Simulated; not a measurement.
# Ni2SnV, revPBE with spin-orbit coupling: a self-consistent calculation at fixed positions

Program: an electronic-structure code (development build), plane waves with its own PAW datasets. The cell is strained, with displaced atoms. It was generated, and needn't be a real material.

## Input

Lengths are in Å, energies in eV and positions fractional. Keys for the starting density, mixing and convergence are left out.

```yaml
crystal:
  lattice:
    - [-0.051685, 2.781038, 2.979965]
    - [2.94725, -0.096791, 3.025072]
    - [2.986774, 2.865668, -0.136315]
  atoms:
    - { symbol: Ni, position: [0.213987, 0.294191, 0.279588] }
    - { symbol: Ni, position: [0.80965, 0.721634, 0.730973] }
    - { symbol: Sn, position: [0.946072, 0.985487, 0.019462] }
    - { symbol: V, position: [0.520032, 0.403791, 0.59321] }
kpoints:
  mp_grid: { grid: [5, 5, 5], shift: [0.5, 0.0, 0.0] }
magnetization:
  noncollinear: true
  spin_orbit: true
scf:
  occupations: { method: methfessel_paxton, width: 0.0813 }
hamiltonian:
  pseudopotentials: { kind: paw_fr }
  xc: revpbe
basis:
  ecutwfc: 420
```

## Result

- Free energy: -20634.4668 eV per cell, -5158.6167 eV per atom (its zero depends on the PAW datasets)
- Energy extrapolated to zero smearing: -20634.4668 eV per cell
- Valence electrons: 63
- k-points at the start of the run: 63
- Spin: spinor wavefunctions, with every site's spin moment under 0.01 μB

Electrons near each atom are the smooth valence density's integral over a sphere (radii in Å: Ni 1.38, Sn 1.40, V 1.40). The spheres may overlap, only waves up to 11 Å⁻¹ are summed, and the values aren't ionic charges.

| Atom | Electrons |
|---|---|
| Ni 1 | 18.09 |
| Ni 2 | 18.16 |
| Sn 3 | 12.81 |
| V 4 | 12.53 |

Long-wave Fourier components of the smooth valence density, as the integral over the cell of the density times exp(-iG·r), in electrons:

| h k l | d, Å | Re | Im |
|---|---|---|---|
| 0 0 1 | 3.533 | -2.97 | 4.20 |
| 0 1 0 | 3.475 | -5.00 | -4.11 |
| 1 0 0 | 3.401 | 8.04 | 3.53 |
| 1 1 1 | 3.326 | 1.82 | 3.31 |
| 1 1 0 | 3.065 | -12.2 | 10.9 |
| 0 1 1 | 2.992 | -8.74 | 2.02 |
| 1 0 1 | 2.868 | -12.6 | -0.79 |
| 1 0 -1 | 2.174 | 30.9 | 4.53 |
| 0 1 -1 | 2.161 | 30.1 | 6.57 |
| 1 2 1 | 2.109 | 30.8 | 0.76 |
| 1 -1 0 | 2.076 | 28.3 | -3.06 |
| 1 1 2 | 2.065 | 30.3 | -6.71 |
| 2 1 1 | 2.033 | 29.9 | -2.88 |
| 1 1 -1 | 1.881 | 5.94 | -2.56 |

This state isn't known to be the ground state.
